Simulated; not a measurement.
# InLu3N, PBE: a self-consistent calculation at fixed positions

Program: an electronic-structure code (development build), plane waves with its own PAW datasets. The cell matches entry 1533904 of the Crystallography Open Database, at 0.989 times its volume per atom.

## Input

Lengths are in Å, energies in eV and positions fractional. Keys for the starting density, mixing and convergence are left out.

```yaml
crystal:
  lattice:
    - [4.653566, 0.0, 0.0]
    - [0.0, 4.653566, 0.0]
    - [0.0, 0.0, 4.653566]
  atoms:
    - { symbol: In, position: [0.0, 0.0, 0.0] }
    - { symbol: Lu, position: [0.5, 0.5, 0.0] }
    - { symbol: Lu, position: [0.0, 0.5, 0.5] }
    - { symbol: Lu, position: [0.5, 0.0, 0.5] }
    - { symbol: "N", position: [0.5, 0.5, 0.5] }
kpoints:
  mp_grid: { grid: [4, 4, 4], shift: [0.0, 0.0, 0.0] }
magnetization:
  spin_polarized: false
scf:
  occupations: { method: fermi_dirac }
  lower_state_search: "off"
hamiltonian:
  pseudopotentials: { kind: paw }
  xc: pbe
basis:
  ecutwfc: 420
```

## Result

- Free energy: -50183.9650 eV per cell, -10036.7930 eV per atom (its zero depends on the PAW datasets)
- Energy extrapolated to zero smearing: -50183.9373 eV per cell
- Valence electrons: 93
- k-points at the start of the run: 10
- Spin: not polarised

Electrons near each atom are the smooth valence density's integral over a sphere (radii in Å: In 1.40, Lu 1.40, N 1.02). The spheres may overlap, only waves up to 11 Å⁻¹ are summed, and the values aren't ionic charges.

| Atom | Electrons |
|---|---|
| In 1 | 11.58 |
| Lu 2 | 23.02 |
| Lu 3 | 23.02 |
| Lu 4 | 23.02 |
| N 5 | 4.94 |

Long-wave Fourier components of the smooth valence density, as its integral over the cell times exp(-iG·r), in electrons:

| h k l | d, Å | Re | Im |
|---|---|---|---|
| 0 0 1 | 4.654 | -15.0 | 0.00 |
| 0 1 0 | 4.654 | -15.0 | 0.00 |
| 1 0 0 | 4.654 | -15.0 | 0.00 |
| 0 1 1 | 3.291 | -6.16 | 0.00 |
| 0 1 -1 | 3.291 | -6.16 | 0.00 |
| 1 0 1 | 3.291 | -6.16 | 0.00 |
| 1 0 -1 | 3.291 | -6.16 | 0.00 |
| 1 1 0 | 3.291 | -6.16 | 0.00 |
| 1 -1 0 | 3.291 | -6.16 | 0.00 |
| 1 1 1 | 2.687 | 51.7 | 0.00 |
| 1 1 -1 | 2.687 | 51.7 | 0.00 |
| 1 -1 1 | 2.687 | 51.7 | 0.00 |
| 1 -1 -1 | 2.687 | 51.7 | 0.00 |
| 0 0 2 | 2.327 | 51.7 | 0.00 |

This state isn't known to be the ground state.
